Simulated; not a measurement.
# ScPd, PBE: a self-consistent calculation at fixed positions

Program: an electronic-structure code (development build), plane waves with its own PAW datasets. The cell is a known structure type with other elements put in, at an estimated volume. It was generated, and needn't be a real material.

## Input

Lengths are in Å, energies in eV and positions fractional. Keys for the starting density, mixing and convergence are left out.

```yaml
crystal:
  lattice:
    - [3.228271, 0.0, 0.0]
    - [0.0, 3.228271, 0.0]
    - [0.0, 0.0, 3.228271]
  atoms:
    - { symbol: Sc, position: [0.5, 0.5, 0.5] }
    - { symbol: Pd, position: [0.0, 0.0, 0.0] }
kpoints:
  mp_grid: { grid: [6, 6, 6], shift: [0.0, 0.0, 0.0] }
magnetization:
  spin_polarized: false
scf:
  occupations: { method: fermi_dirac }
  lower_state_search: "off"
hamiltonian:
  pseudopotentials: { kind: paw }
  xc: pbe
basis:
  ecutwfc: 420
```

## Result

- Free energy: -9110.4433 eV per cell, -4555.2216 eV per atom (its zero depends on the PAW datasets)
- Energy extrapolated to zero smearing: -9110.4297 eV per cell
- Valence electrons: 29
- k-points at the start of the run: 20
- Spin: not polarised

Electrons near each atom are the smooth valence density's integral over a sphere (radii in Å: Sc 1.40, Pd 1.40). The spheres may overlap, only waves up to 11 Å⁻¹ are summed, and the values aren't ionic charges.

| Atom | Electrons |
|---|---|
| Sc 1 | 9.69 |
| Pd 2 | 17.44 |

Long-wave Fourier components of the smooth valence density, as its integral over the cell times exp(-iG·r), in electrons:

| h k l | d, Å | Re | Im |
|---|---|---|---|
| 0 0 1 | 3.228 | 5.63 | 0.00 |
| 0 1 0 | 3.228 | 5.63 | 0.00 |
| 1 0 0 | 3.228 | 5.63 | 0.00 |
| 0 1 1 | 2.283 | 13.6 | 0.00 |
| 0 1 -1 | 2.283 | 13.6 | 0.00 |
| 1 0 1 | 2.283 | 13.6 | 0.00 |
| 1 0 -1 | 2.283 | 13.6 | 0.00 |
| 1 1 0 | 2.283 | 13.6 | 0.00 |
| 1 -1 0 | 2.283 | 13.6 | 0.00 |
| 1 1 1 | 1.864 | 2.82 | 0.00 |
| 1 1 -1 | 1.864 | 2.82 | 0.00 |
| 1 -1 1 | 1.864 | 2.82 | 0.00 |
| 1 -1 -1 | 1.864 | 2.82 | 0.00 |
| 0 0 2 | 1.614 | 7.79 | 0.00 |

This state isn't known to be the ground state.
